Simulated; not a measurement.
# Si2O4, PBEsol with spin-orbit coupling: a self-consistent calculation at fixed positions

Program: an electronic-structure code (development build), plane waves with its own PAW datasets. The cell matches entry 9012691 of the Crystallography Open Database, at 0.999 times its volume per atom.

## Input

Lengths are in Å, energies in eV and positions fractional. Keys for the starting density, mixing and convergence are left out.

```yaml
crystal:
  lattice:
    - [4.17550523, 0.0, 0.0]
    - [0.0, 4.17550523, 0.0]
    - [0.0, 0.0, 2.66435477]
  atoms:
    - { symbol: Si, position: [0.0, 0.0, 0.0] }
    - { symbol: Si, position: [0.5, 0.5, 0.5] }
    - { symbol: O, position: [0.30608, 0.30608, 0.0] }
    - { symbol: O, position: [0.19392, 0.80608, 0.5] }
    - { symbol: O, position: [0.69392, 0.69392, 0.0] }
    - { symbol: O, position: [0.80608, 0.19392, 0.5] }
kpoints:
  mp_grid: { grid: [4, 4, 7], shift: [0.5, 0.5, 0.0] }
magnetization:
  noncollinear: true
  spin_orbit: true
scf:
  occupations: { method: fermi_dirac }
hamiltonian:
  pseudopotentials: { kind: paw_fr }
  xc: pbesol
basis:
  ecutwfc: 420
```

## Result

- Free energy: -3492.8188 eV per cell, -582.1365 eV per atom (its zero depends on the PAW datasets)
- Energy extrapolated to zero smearing: -3492.8188 eV per cell
- Valence electrons: 32
- k-points at the start of the run: 12
- Spin: spinor wavefunctions, with every site's spin moment under 0.01 μB

Electrons near each atom are the smooth valence density's integral over a sphere (radii in Å: Si 1.40, O 0.95). The spheres may overlap, only waves up to 11 Å⁻¹ are summed, and the values aren't ionic charges.

| Atom | Electrons |
|---|---|
| Si 1 | 6.58 |
| Si 2 | 6.58 |
| O 3 | 5.98 |
| O 4 | 5.98 |
| O 5 | 5.98 |
| O 6 | 5.98 |

Long-wave Fourier components of the smooth valence density, as its integral over the cell times exp(-iG·r), in electrons:

| h k l | d, Å | Re | Im |
|---|---|---|---|
| 1 1 0 | 2.953 | 3.80 | 0.00 |
| 1 -1 0 | 2.953 | 3.80 | 0.00 |
| 0 1 1 | 2.246 | -4.41 | 0.00 |
| 0 1 -1 | 2.246 | -4.41 | 0.00 |
| 1 0 1 | 2.246 | -4.41 | 0.00 |
| 1 0 -1 | 2.246 | -4.41 | 0.00 |
| 0 2 0 | 2.088 | -9.51 | 0.00 |
| 2 0 0 | 2.088 | -9.51 | 0.00 |
| 1 1 1 | 1.978 | -10.7 | 0.00 |
| 1 1 -1 | 1.978 | -10.7 | 0.00 |
| 1 -1 1 | 1.978 | 10.7 | 0.00 |
| 1 -1 -1 | 1.978 | 10.7 | 0.00 |
| 1 2 0 | 1.867 | 6.83 | 0.00 |
| 1 -2 0 | 1.867 | -6.83 | 0.00 |

This state isn't known to be the ground state.
